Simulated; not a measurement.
# Be, r2SCAN: a self-consistent calculation at fixed positions

Program: an electronic-structure code (development build), plane waves with its own PAW datasets. The system is an isolated atom, molecule or cluster in a periodic box.

## Input

Lengths are in Å, energies in eV and positions fractional. Keys for the starting density, mixing and convergence are left out.

```yaml
crystal:
  lattice:
    - [9.094959, 0.0, 0.0]
    - [0.0, 9.621087, 0.0]
    - [0.0, 0.0, 9.304917]
  atoms:
    - { symbol: Be, position: [0.888832, 0.461345, 0.449326] }
kpoints:
  mp_grid: { grid: [1, 1, 1], shift: [0.0, 0.0, 0.0] }
magnetization:
  spin_polarized: false
scf:
  occupations: { method: fermi_dirac }
  lower_state_search: "off"
hamiltonian:
  pseudopotentials: { kind: paw }
  xc: r2scan
basis:
  ecutwfc: 500
```

## Result

- Free energy: -89.5418 eV per cell, -89.5418 eV per atom (its zero depends on the PAW datasets)
- Energy extrapolated to zero smearing: -89.5418 eV per cell
- Valence electrons: 2
- k-points at the start of the run: 1
- Spin: not polarised

Electrons near each atom are the smooth valence density's integral over a sphere (radii in Å: Be 1.31). The spheres may overlap, only waves up to 11 Å⁻¹ are summed, and the values aren't ionic charges.

| Atom | Electrons |
|---|---|
| Be 1 | 1.02 |

Long-wave Fourier components of the smooth valence density, as its integral over the cell times exp(-iG·r), in electrons:

| h k l | d, Å | Re | Im |
|---|---|---|---|
| 0 1 0 | 9.621 | -1.65 | -0.41 |
| 0 0 1 | 9.305 | -1.60 | -0.53 |
| 1 0 0 | 9.095 | 1.28 | 1.07 |
| 0 1 1 | 6.689 | 1.21 | 0.76 |
| 0 1 -1 | 6.689 | 1.43 | -0.11 |
| 1 1 0 | 6.609 | -0.84 | -1.15 |
| 1 -1 0 | 6.609 | -1.28 | -0.63 |
| 1 0 1 | 6.504 | -0.74 | -1.20 |
| 1 0 -1 | 6.504 | -1.31 | -0.52 |
| 1 1 1 | 5.388 | 0.37 | 1.14 |
| 1 1 -1 | 5.388 | 0.98 | 0.70 |
| 1 -1 1 | 5.388 | 0.86 | 0.84 |
| 1 -1 -1 | 5.388 | 1.19 | 0.16 |
| 0 2 0 | 4.811 | 0.94 | 0.49 |

This state isn't known to be the ground state.
